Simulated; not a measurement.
# Cu3SbS4, r2SCAN: a self-consistent calculation at fixed positions

Program: an electronic-structure code (development build), plane waves with its own PAW datasets. The cell matches entry 9011133 of the Crystallography Open Database, at 1.010 times its volume per atom.

## Input

Lengths are in Å, energies in eV and positions fractional. Keys for the starting density, mixing and convergence are left out.

```yaml
crystal:
  lattice:
    - [-2.70185125, 2.70185125, 5.39567471]
    - [2.70185125, -2.70185125, 5.39567471]
    - [2.70185125, 2.70185125, -5.39567471]
  atoms:
    - { symbol: Cu, position: [0.5, 0.5, 0.0] }
    - { symbol: Cu, position: [0.75, 0.25, 0.5] }
    - { symbol: Cu, position: [0.25, 0.75, 0.5] }
    - { symbol: Sb, position: [0.0, 0.0, 0.0] }
    - { symbol: S, position: [0.387, 0.387, 0.51] }
    - { symbol: S, position: [0.613, 0.123, 0.0] }
    - { symbol: S, position: [0.877, 0.877, 0.49] }
    - { symbol: S, position: [0.123, 0.613, 0.0] }
kpoints:
  mp_grid: { grid: [4, 4, 5], shift: [0.5, 0.5, 0.5] }
magnetization:
  spin_polarized: true
scf:
  occupations: { method: fermi_dirac }
hamiltonian:
  pseudopotentials: { kind: paw }
  xc: r2scan
basis:
  ecutwfc: 500
```

## Result

- Free energy: -30018.5594 eV per cell, -3752.3199 eV per atom (its zero depends on the PAW datasets)
- Energy extrapolated to zero smearing: -30018.5452 eV per cell
- Valence electrons: 96
- k-points at the start of the run: 26
- Spin: collinear, with every site's spin moment under 0.01 μB

Electrons near each atom are the smooth valence density's integral over a sphere (radii in Å: Cu 1.40, Sb 1.40, S 1.32). The spheres may overlap, only waves up to 11 Å⁻¹ are summed, and the values aren't ionic charges.

| Atom | Electrons |
|---|---|
| Cu 1 | 18.62 |
| Cu 2 | 18.79 |
| Cu 3 | 18.79 |
| Sb 4 | 13.18 |
| S 5 | 5.46 |
| S 6 | 5.46 |
| S 7 | 5.46 |
| S 8 | 5.46 |

Long-wave Fourier components of the smooth valence density, as its integral over the cell times exp(-iG·r), in electrons:

| h k l | d, Å | Re | Im |
|---|---|---|---|
| 1 1 -1 | 5.396 | -6.73 | 0.00 |
| 1 0 -1 | 4.832 | -5.66 | 0.00 |
| 0 1 0 | 4.832 | -5.66 | 0.00 |
| 0 1 -1 | 4.832 | -5.66 | 0.00 |
| 1 0 0 | 4.832 | -5.66 | 0.00 |
| 0 0 1 | 3.821 | -5.68 | 0.00 |
| 1 -1 0 | 3.821 | -5.68 | 0.00 |
| 0 2 -1 | 3.118 | 53.5 | -11.1 |
| 1 1 -2 | 3.118 | 53.5 | 11.1 |
| 2 0 -1 | 3.118 | 53.5 | -11.1 |
| 1 1 0 | 3.118 | 53.5 | 11.1 |
| 1 2 -2 | 2.994 | -5.67 | 0.00 |
| 1 2 -1 | 2.994 | -5.67 | 0.00 |
| 2 1 -2 | 2.994 | -5.67 | 0.00 |

This state isn't known to be the ground state.
